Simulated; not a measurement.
# PrBi, PBEsol: a self-consistent calculation at fixed positions

Program: an electronic-structure code (development build), plane waves with its own PAW datasets. The cell matches entry 9008699 of the Crystallography Open Database, at 1.034 times its volume per atom.

## Input

Lengths are in Å, energies in eV and positions fractional. Keys for the starting density, mixing and convergence are left out.

```yaml
crystal:
  lattice:
    - [0.0, 3.260513, 3.260513]
    - [3.260513, 0.0, 3.260513]
    - [3.260513, 3.260513, 0.0]
  atoms:
    - { symbol: Pr, position: [0.0, 0.0, 0.0] }
    - { symbol: Bi, position: [0.5, 0.5, 0.5] }
kpoints:
  mp_grid: { grid: [5, 5, 5], shift: [0.0, 0.0, 0.0] }
magnetization:
  spin_polarized: false
scf:
  occupations: { method: fermi_dirac, width: 0.0573 }
  lower_state_search: "off"
hamiltonian:
  pseudopotentials: { kind: paw }
  xc: pbesol
basis:
  ecutwfc: 420
```

## Result

- Free energy: -19084.5143 eV per cell, -9542.2571 eV per atom (its zero depends on the PAW datasets)
- Energy extrapolated to zero smearing: -19084.3850 eV per cell
- Valence electrons: 28
- k-points at the start of the run: 10
- Spin: not polarised

Electrons near each atom are the smooth valence density's integral over a sphere (radii in Å: Pr 1.40, Bi 1.40). The spheres may overlap, only waves up to 11 Å⁻¹ are summed, and the values aren't ionic charges.

| Atom | Electrons |
|---|---|
| Pr 1 | 10.36 |
| Bi 2 | 13.02 |

Long-wave Fourier components of the smooth valence density, as its integral over the cell times exp(-iG·r), in electrons:

| h k l | d, Å | Re | Im |
|---|---|---|---|
| 0 0 1 | 3.765 | -2.52 | 0.00 |
| 0 1 0 | 3.765 | -2.52 | 0.00 |
| 1 0 0 | 3.765 | -2.52 | 0.00 |
| 1 1 1 | 3.765 | -2.52 | 0.00 |
| 0 1 1 | 3.260 | 14.8 | 0.00 |
| 1 0 1 | 3.260 | 14.8 | 0.00 |
| 1 1 0 | 3.260 | 14.8 | 0.00 |
| 0 1 -1 | 2.305 | 9.08 | 0.00 |
| 1 0 -1 | 2.305 | 9.08 | 0.00 |
| 1 1 2 | 2.305 | 9.08 | 0.00 |
| 1 2 1 | 2.305 | 9.08 | 0.00 |
| 1 -1 0 | 2.305 | 9.08 | 0.00 |
| 2 1 1 | 2.305 | 9.08 | 0.00 |
| 0 1 2 | 1.966 | -1.79 | 0.00 |

This state isn't known to be the ground state.
